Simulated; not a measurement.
# Cr2F4, r2SCAN: a self-consistent calculation at fixed positions

Program: an electronic-structure code (development build), plane waves with its own PAW datasets. The cell is strained, with displaced atoms. It was generated, and needn't be a real material.

## Input

Lengths are in Å, energies in eV and positions fractional. Keys for the starting density, mixing and convergence are left out.

```yaml
crystal:
  lattice:
    - [4.592349, 0.002095, 0.000913]
    - [0.002089, 4.589405, 0.003221]
    - [-0.384399, 0.002201, 3.380354]
  atoms:
    - { symbol: Cr, position: [0.00444, 0.040824, 0.009337] }
    - { symbol: Cr, position: [0.455539, 0.502552, 0.507132] }
    - { symbol: F, position: [0.350573, 0.20506, 0.129958] }
    - { symbol: F, position: [0.203383, 0.783595, 0.472276] }
    - { symbol: F, position: [0.665787, 0.647421, 0.96577] }
    - { symbol: F, position: [0.751406, 0.168409, 0.470736] }
kpoints:
  mp_grid: { grid: [4, 4, 5], shift: [0.0, 0.5, 0.0] }
magnetization:
  spin_polarized: false
scf:
  occupations: { method: fermi_dirac, width: 0.0226 }
  lower_state_search: "off"
hamiltonian:
  pseudopotentials: { kind: paw }
  xc: r2scan
basis:
  ecutwfc: 500
```

## Result

- Free energy: -10000.9227 eV per cell, -1666.8205 eV per atom (its zero depends on the PAW datasets)
- Energy extrapolated to zero smearing: -10000.9213 eV per cell
- Valence electrons: 56
- k-points at the start of the run: 40
- Spin: not polarised

Electrons near each atom are the smooth valence density's integral over a sphere (radii in Å: Cr 1.40, F 0.96). The spheres may overlap, only waves up to 11 Å⁻¹ are summed, and the values aren't ionic charges.

| Atom | Electrons |
|---|---|
| Cr 1 | 13.55 |
| Cr 2 | 14.27 |
| F 3 | 6.85 |
| F 4 | 6.83 |
| F 5 | 6.76 |
| F 6 | 6.76 |

Long-wave Fourier components of the smooth valence density, as its integral over the cell times exp(-iG·r), in electrons:

| h k l | d, Å | Re | Im |
|---|---|---|---|
| 0 1 0 | 4.589 | 2.03 | -3.08 |
| 1 0 0 | 4.563 | -4.58 | -2.76 |
| 0 0 1 | 3.380 | -1.84 | -5.20 |
| 1 1 0 | 3.238 | 21.9 | -0.39 |
| 1 -1 0 | 3.234 | 18.0 | 0.03 |
| 1 0 -1 | 2.876 | 15.3 | 3.07 |
| 0 1 1 | 2.724 | 7.09 | -5.54 |
| 0 1 -1 | 2.720 | 16.2 | 0.99 |
| 1 0 1 | 2.581 | 6.87 | 3.81 |
| 1 -1 -1 | 2.438 | 17.5 | -4.07 |
| 1 1 -1 | 2.436 | -16.0 | -11.5 |
| 0 2 0 | 2.295 | 2.68 | -12.9 |
| 2 0 0 | 2.281 | 2.16 | 1.55 |
| 1 1 1 | 2.251 | -10.6 | -8.57 |

This state isn't known to be the ground state.
